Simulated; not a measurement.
# KPt2S4Sb, PBEsol: a self-consistent calculation at fixed positions

Program: an electronic-structure code (development build), plane waves with its own PAW datasets. The cell is a known structure type with other elements put in, then strained and with its atoms displaced. It was generated, and needn't be a real material.

## Input

Lengths are in Å, energies in eV and positions fractional. Keys for the starting density, mixing and convergence are left out.

```yaml
crystal:
  lattice:
    - [-3.39795, 3.434655, 4.225102]
    - [3.399026, -3.41627, 4.210977]
    - [3.43012, 3.44844, -4.210099]
  atoms:
    - { symbol: K, position: [0.029747, 0.007653, 0.995372] }
    - { symbol: Pt, position: [0.700733, 0.242959, 0.478324] }
    - { symbol: Pt, position: [0.253249, 0.750818, 0.49316] }
    - { symbol: S, position: [0.853451, 0.462873, 0.997645] }
    - { symbol: S, position: [0.553597, 0.595484, 0.46676] }
    - { symbol: S, position: [0.49524, 0.817188, 0.981318] }
    - { symbol: S, position: [0.098029, 0.091102, 0.554141] }
    - { symbol: Sb, position: [0.530218, 0.495779, 0.996163] }
kpoints:
  mp_grid: { grid: [4, 4, 4], shift: [0.0, 0.0, 0.0] }
magnetization:
  spin_polarized: false
scf:
  occupations: { method: fermi_dirac, width: 0.0253 }
  lower_state_search: "off"
hamiltonian:
  pseudopotentials: { kind: paw }
  xc: pbesol
basis:
  ecutwfc: 420
```

## Result

- Free energy: -36230.2802 eV per cell, -4528.7850 eV per atom (its zero depends on the PAW datasets)
- Energy extrapolated to zero smearing: -36230.2782 eV per cell
- Valence electrons: 84
- k-points at the start of the run: 36
- Spin: not polarised

Electrons near each atom are the smooth valence density's integral over a sphere (radii in Å: K 1.40, Pt 1.40, S 1.32, Sb 1.40). The spheres may overlap, only waves up to 11 Å⁻¹ are summed, and the values aren't ionic charges.

| Atom | Electrons |
|---|---|
| K 1 | 7.84 |
| Pt 2 | 16.66 |
| Pt 3 | 16.85 |
| S 4 | 5.51 |
| S 5 | 5.25 |
| S 6 | 5.47 |
| S 7 | 5.15 |
| Sb 8 | 13.52 |

Long-wave Fourier components of the smooth valence density, as its integral over the cell times exp(-iG·r), in electrons:

| h k l | d, Å | Re | Im |
|---|---|---|---|
| 1 0 0 | 5.344 | -12.2 | 2.64 |
| 0 1 -1 | 5.322 | -7.79 | 0.12 |
| 0 1 0 | 5.308 | -6.73 | 2.53 |
| 1 0 -1 | 5.307 | -3.55 | 4.11 |
| 0 0 1 | 4.871 | -10.3 | -1.00 |
| 1 -1 0 | 4.825 | -7.23 | -4.99 |
| 1 1 -1 | 4.218 | -17.7 | -6.23 |
| 1 -1 1 | 3.441 | 28.7 | 3.02 |
| 1 -1 -1 | 3.414 | 29.4 | -2.46 |
| 1 1 0 | 3.194 | 36.8 | -9.29 |
| 1 1 -2 | 3.183 | 36.8 | -12.8 |
| 2 0 -1 | 3.180 | 33.2 | 5.69 |
| 0 2 -1 | 3.171 | 35.5 | 6.78 |
| 1 0 1 | 2.901 | 0.58 | 5.12 |

This state isn't known to be the ground state.
